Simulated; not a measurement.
# Dy2H4, PBE: a self-consistent calculation at fixed positions

Program: an electronic-structure code (development build), plane waves with its own PAW datasets. The cell is strained, with displaced atoms. It was generated, and needn't be a real material.

## Input

Lengths are in Å, energies in eV and positions fractional. Keys for the starting density, mixing and convergence are left out.

```yaml
crystal:
  lattice:
    - [-2.631902, 5.336003, 2.606582]
    - [2.654854, -0.007168, 2.643871]
    - [2.622948, 2.651156, 0.024737]
  atoms:
    - { symbol: Dy, position: [0.015638, 0.966307, 0.030995] }
    - { symbol: Dy, position: [0.540481, 0.520065, 0.920335] }
    - { symbol: H, position: [0.122358, 0.417214, 0.177943] }
    - { symbol: H, position: [0.599042, 0.913223, 0.254952] }
    - { symbol: H, position: [0.414239, 0.162766, 0.81985] }
    - { symbol: H, position: [0.857852, 0.611897, 0.675759] }
kpoints:
  mp_grid: { grid: [3, 6, 6], shift: [0.5, 0.0, 0.0] }
magnetization:
  spin_polarized: false
scf:
  occupations: { method: fermi_dirac }
  lower_state_search: "off"
hamiltonian:
  pseudopotentials: { kind: paw }
  xc: pbe
basis:
  ecutwfc: 420
```

## Result

- Free energy: -21269.3096 eV per cell, -3544.8849 eV per atom (its zero depends on the PAW datasets)
- Energy extrapolated to zero smearing: -21268.5705 eV per cell
- Valence electrons: 44
- k-points at the start of the run: 56
- Spin: not polarised

Electrons near each atom are the smooth valence density's integral over a sphere (radii in Å: Dy 1.40, H 0.66). The spheres may overlap, only waves up to 11 Å⁻¹ are summed, and the values aren't ionic charges.

| Atom | Electrons |
|---|---|
| Dy 1 | 17.95 |
| Dy 2 | 18.08 |
| H 3 | 0.69 |
| H 4 | 0.70 |
| H 5 | 0.72 |
| H 6 | 0.74 |

Long-wave Fourier components of the smooth valence density, as the integral over the cell of the density times exp(-iG·r), in electrons:

| h k l | d, Å | Re | Im |
|---|---|---|---|
| 1 0 0 | 6.080 | 0.14 | 2.86 |
| 1 0 1 | 3.188 | -0.64 | -7.87 |
| 0 1 1 | 3.186 | 1.28 | -5.58 |
| 0 1 0 | 3.182 | -0.40 | 4.27 |
| 1 -1 0 | 3.069 | 24.5 | -5.65 |
| 1 1 1 | 3.058 | 25.3 | 0.93 |
| 2 0 0 | 3.040 | 24.2 | -8.76 |
| 0 0 1 | 3.020 | 24.0 | 3.58 |
| 2 0 1 | 2.661 | 20.0 | -4.98 |
| 1 -1 -1 | 2.633 | 18.1 | -8.27 |
| 1 1 0 | 2.622 | 19.3 | -2.53 |
| 2 -1 0 | 2.442 | 0.27 | -0.15 |
| 2 1 1 | 2.430 | 0.77 | 0.25 |
| 1 0 -1 | 2.390 | 2.80 | 7.64 |

This state isn't known to be the ground state. Spin polarisation was switched off, and a magnetic state may lie much lower.
